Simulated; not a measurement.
# I4Au2Na2O2Br2, r2SCAN: a self-consistent calculation at fixed positions

Program: an electronic-structure code (development build), plane waves with its own PAW datasets. The cell is a stack of two films. It was generated, and needn't be a real material.

## Input

Lengths are in Å, energies in eV and positions fractional. Keys for the starting density, mixing and convergence are left out.

```yaml
crystal:
  lattice:
    - [4.055327, -0.028624, 0.077223]
    - [-1.126887, -4.251183, -0.000171]
    - [0.336923, -0.097549, 19.276044]
  atoms:
    - { symbol: I, position: [0.701062, 0.637703, 0.354603] }
    - { symbol: I, position: [0.360702, 0.947249, 0.068369] }
    - { symbol: Au, position: [0.673311, 0.626094, 0.073213] }
    - { symbol: Au, position: [0.297607, 0.920016, 0.352575] }
    - { symbol: Na, position: [0.007294, 0.295177, 0.491689] }
    - { symbol: Na, position: [0.029723, 0.313338, 0.20784] }
    - { symbol: I, position: [0.496401, 0.740828, 0.648867] }
    - { symbol: I, position: [0.042621, 0.272218, 0.963032] }
    - { symbol: O, position: [0.013767, 0.78569, 0.596723] }
    - { symbol: O, position: [0.504311, 0.278936, 0.605537] }
    - { symbol: Br, position: [0.02879, 0.765119, 0.737939] }
    - { symbol: Br, position: [0.525923, 0.302106, 0.861122] }
kpoints:
  mp_grid: { grid: [5, 4, 1], shift: [0.5, 0.0, 0.5] }
magnetization:
  spin_polarized: false
scf:
  occupations: { method: cold, width: 0.2251 }
  lower_state_search: "off"
hamiltonian:
  pseudopotentials: { kind: paw }
  xc: r2scan
basis:
  ecutwfc: 500
```

## Result

- Free energy: -66127.3828 eV per cell, -5510.6152 eV per atom (its zero depends on the PAW datasets)
- Energy extrapolated to zero smearing: -66127.3773 eV per cell
- Valence electrons: 150
- k-points at the start of the run: 11
- Spin: not polarised

Electrons near each atom are the smooth valence density's integral over a sphere (radii in Å: I 1.40, Au 1.40, Na 1.40, O 0.95, Br 1.40). The spheres may overlap, only waves up to 11 Å⁻¹ are summed, and the values aren't ionic charges.

| Atom | Electrons |
|---|---|
| I 1 | 15.47 |
| I 2 | 15.64 |
| Au 3 | 18.32 |
| Au 4 | 18.25 |
| Na 5 | 8.08 |
| Na 6 | 8.10 |
| I 7 | 14.82 |
| I 8 | 15.07 |
| O 9 | 5.50 |
| O 10 | 5.43 |
| Br 11 | 6.12 |
| Br 12 | 6.00 |

Long-wave Fourier components of the smooth valence density, as its integral over the cell times exp(-iG·r), in electrons:

| h k l | d, Å | Re | Im |
|---|---|---|---|
| 0 0 1 | 19.265 | 4.66 | -16.0 |
| 0 0 2 | 9.633 | 19.0 | -11.0 |
| 0 0 3 | 6.422 | 48.3 | -15.8 |
| 0 0 4 | 4.816 | -31.9 | -23.4 |
| 0 1 0 | 4.259 | -1.86 | 17.5 |
| 0 1 1 | 4.167 | 2.54 | -17.1 |
| 0 1 -1 | 4.150 | -6.86 | -11.3 |
| 1 0 0 | 3.925 | -7.96 | -4.34 |
| 0 1 2 | 3.909 | 12.9 | -10.8 |
| 0 1 -2 | 3.881 | -14.6 | -16.8 |
| 1 0 1 | 3.875 | 1.73 | 0.54 |
| 0 0 5 | 3.853 | -0.71 | 1.05 |
| 1 0 -1 | 3.818 | 1.55 | 2.47 |
| 1 0 2 | 3.684 | 9.39 | 13.3 |

This state isn't known to be the ground state.
